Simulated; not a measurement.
# Br, PBE: a self-consistent calculation at fixed positions

Program: an electronic-structure code (development build), plane waves with its own PAW datasets. The cell is a known structure type with other elements put in, then strained and with its atoms displaced. It was generated, and needn't be a real material.

## Input

Lengths are in Å, energies in eV and positions fractional. Keys for the starting density, mixing and convergence are left out.

```yaml
crystal:
  lattice:
    - [-0.014192, 2.560612, 2.524433]
    - [2.45841, 0.041701, 2.468541]
    - [2.532815, 2.579124, -0.032704]
  atoms:
    - { symbol: Br, position: [0.858207, 0.140057, 0.14355] }
kpoints:
  mp_grid: { grid: [6, 6, 6], shift: [0.5, 0.5, 0.0] }
magnetization:
  spin_polarized: false
scf:
  occupations: { method: fermi_dirac }
  lower_state_search: "off"
hamiltonian:
  pseudopotentials: { kind: paw }
  xc: pbe
basis:
  ecutwfc: 420
```

## Result

- Free energy: -2782.4885 eV per cell, -2782.4885 eV per atom (its zero depends on the PAW datasets)
- Energy extrapolated to zero smearing: -2782.4484 eV per cell
- Valence electrons: 7
- k-points at the start of the run: 108
- Spin: not polarised

Electrons near each atom are the smooth valence density's integral over a sphere (radii in Å: Br 1.40). The spheres may overlap, only waves up to 11 Å⁻¹ are summed, and the values aren't ionic charges.

| Atom | Electrons |
|---|---|
| Br 1 | 5.71 |

Long-wave Fourier components of the smooth valence density, as its integral over the cell times exp(-iG·r), in electrons:

| h k l | d, Å | Re | Im |
|---|---|---|---|
| 0 0 1 | 2.960 | 1.66 | -2.10 |
| 1 0 0 | 2.931 | 1.65 | 2.04 |
| 1 1 1 | 2.908 | 1.63 | -2.02 |
| 0 1 0 | 2.845 | 1.59 | -1.92 |
| 1 0 1 | 2.548 | 1.90 | -0.02 |
| 1 1 0 | 2.512 | 1.84 | 0.02 |
| 0 1 1 | 2.501 | -0.38 | -1.77 |
| 1 1 2 | 1.807 | -0.08 | -0.37 |
| 1 0 -1 | 1.804 | -0.08 | 0.36 |
| 2 1 1 | 1.798 | 0.37 | 0.00 |
| 0 1 -1 | 1.780 | 0.34 | 0.01 |
| 1 -1 0 | 1.764 | -0.06 | 0.31 |
| 1 2 1 | 1.742 | -0.06 | -0.29 |
| 1 0 2 | 1.543 | -0.03 | 0.04 |

This state isn't known to be the ground state.
